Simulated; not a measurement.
# Li2Se2Ge2, PBE: a self-consistent calculation at fixed positions

Program: an electronic-structure code (development build), plane waves with its own PAW datasets. The cell is a known structure type with other elements put in, then strained and with its atoms displaced. It was generated, and needn't be a real material.

## Input

Lengths are in Å, energies in eV and positions fractional. Keys for the starting density, mixing and convergence are left out.

```yaml
crystal:
  lattice:
    - [3.671948, 0.004073, 0.004145]
    - [0.004073, 3.688524, -0.002852]
    - [0.009167, -0.006308, 8.157452]
  atoms:
    - { symbol: Li, position: [0.975068, 0.517095, 0.284583] }
    - { symbol: Li, position: [0.487803, 0.013663, 0.734173] }
    - { symbol: Se, position: [0.031127, 0.444857, 0.612982] }
    - { symbol: Se, position: [0.507317, 0.015845, 0.359943] }
    - { symbol: Ge, position: [0.9883, 0.036522, 0.01206] }
    - { symbol: Ge, position: [0.465681, 0.486789, 0.984278] }
kpoints:
  mp_grid: { grid: [5, 5, 3], shift: [0.0, 0.0, 0.5] }
magnetization:
  spin_polarized: false
scf:
  occupations: { method: fermi_dirac, width: 0.0723 }
  lower_state_search: "off"
hamiltonian:
  pseudopotentials: { kind: paw }
  xc: pbe
basis:
  ecutwfc: 420
```

## Result

- Free energy: -19938.4555 eV per cell, -3323.0759 eV per atom (its zero depends on the PAW datasets)
- Energy extrapolated to zero smearing: -19938.4231 eV per cell
- Valence electrons: 66
- k-points at the start of the run: 38
- Spin: not polarised

Electrons near each atom are the smooth valence density's integral over a sphere (radii in Å: Li 1.40, Se 1.40, Ge 1.40). The spheres may overlap, only waves up to 11 Å⁻¹ are summed, and the values aren't ionic charges.

| Atom | Electrons |
|---|---|
| Li 1 | 2.82 |
| Li 2 | 2.74 |
| Se 3 | 14.80 |
| Se 4 | 14.80 |
| Ge 5 | 12.89 |
| Ge 6 | 12.90 |

Long-wave Fourier components of the smooth valence density, as its integral over the cell times exp(-iG·r), in electrons:

| h k l | d, Å | Re | Im |
|---|---|---|---|
| 0 0 1 | 8.157 | 4.22 | -1.44 |
| 0 0 2 | 4.079 | 17.3 | 0.92 |
| 0 1 0 | 3.688 | 0.41 | -8.63 |
| 1 0 0 | 3.672 | -0.01 | -3.14 |
| 0 1 -1 | 3.363 | -1.03 | 14.5 |
| 0 1 1 | 3.359 | 2.94 | -13.4 |
| 1 0 1 | 3.351 | 1.36 | 10.7 |
| 1 0 -1 | 3.345 | -3.88 | -10.9 |
| 0 1 -2 | 2.738 | -0.90 | -18.3 |
| 0 1 2 | 2.734 | -6.33 | 12.1 |
| 1 0 2 | 2.732 | 1.72 | -23.6 |
| 1 0 -2 | 2.726 | 5.91 | 20.1 |
| 0 0 3 | 2.719 | 33.6 | 4.09 |
| 1 1 0 | 2.605 | -5.65 | 1.10 |

This state isn't known to be the ground state.
